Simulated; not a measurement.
# Zn3Y, r2SCAN: a self-consistent calculation at fixed positions

Program: an electronic-structure code (development build), plane waves with its own PAW datasets. The cell is a known structure type with other elements put in, then strained and with its atoms displaced. It was generated, and needn't be a real material.

## Input

Lengths are in Å, energies in eV and positions fractional. Keys for the starting density, mixing and convergence are left out.

```yaml
crystal:
  lattice:
    - [3.918427, -0.001492, -0.002007]
    - [-0.001492, 3.918475, -0.001485]
    - [-0.002007, -0.001485, 3.91788]
  atoms:
    - { symbol: Zn, position: [0.988725, 0.507355, 0.462191] }
    - { symbol: Zn, position: [0.510466, 0.011288, 0.513093] }
    - { symbol: Zn, position: [0.49475, 0.495754, 0.981895] }
    - { symbol: "Y", position: [0.991456, 0.981092, 0.992993] }
kpoints:
  mp_grid: { grid: [5, 5, 5], shift: [0.5, 0.5, 0.5] }
magnetization:
  spin_polarized: false
scf:
  occupations: { method: fermi_dirac }
  lower_state_search: "off"
hamiltonian:
  pseudopotentials: { kind: paw }
  xc: r2scan
basis:
  ecutwfc: 500
```

## Result

- Free energy: -13836.3914 eV per cell, -3459.0978 eV per atom (its zero depends on the PAW datasets)
- Energy extrapolated to zero smearing: -13836.3447 eV per cell
- Valence electrons: 47
- k-points at the start of the run: 63
- Spin: not polarised

Electrons near each atom are the smooth valence density's integral over a sphere (radii in Å: Zn 1.40, Y 1.40). The spheres may overlap, only waves up to 11 Å⁻¹ are summed, and the values aren't ionic charges.

| Atom | Electrons |
|---|---|
| Zn 1 | 11.56 |
| Zn 2 | 11.56 |
| Zn 3 | 11.57 |
| Y 4 | 9.26 |

Long-wave Fourier components of the smooth valence density, as its integral over the cell times exp(-iG·r), in electrons:

| h k l | d, Å | Re | Im |
|---|---|---|---|
| 0 1 0 | 3.918 | -2.74 | 0.34 |
| 1 0 0 | 3.918 | -2.69 | 1.38 |
| 0 0 1 | 3.918 | -2.45 | -0.08 |
| 1 0 -1 | 2.772 | -3.17 | 2.19 |
| 1 -1 0 | 2.772 | -3.26 | -1.24 |
| 0 1 -1 | 2.772 | -3.62 | -1.32 |
| 1 1 0 | 2.770 | -3.32 | 2.21 |
| 0 1 1 | 2.769 | -3.35 | 2.42 |
| 1 0 1 | 2.769 | -2.95 | -4.38 |
| 1 -1 -1 | 2.263 | 24.4 | -1.37 |
| 1 1 -1 | 2.263 | 24.3 | -1.81 |
| 1 -1 1 | 2.263 | 24.0 | 2.66 |
| 1 1 1 | 2.260 | 23.9 | 2.23 |
| 0 2 0 | 1.959 | 21.3 | -0.48 |

This state isn't known to be the ground state.
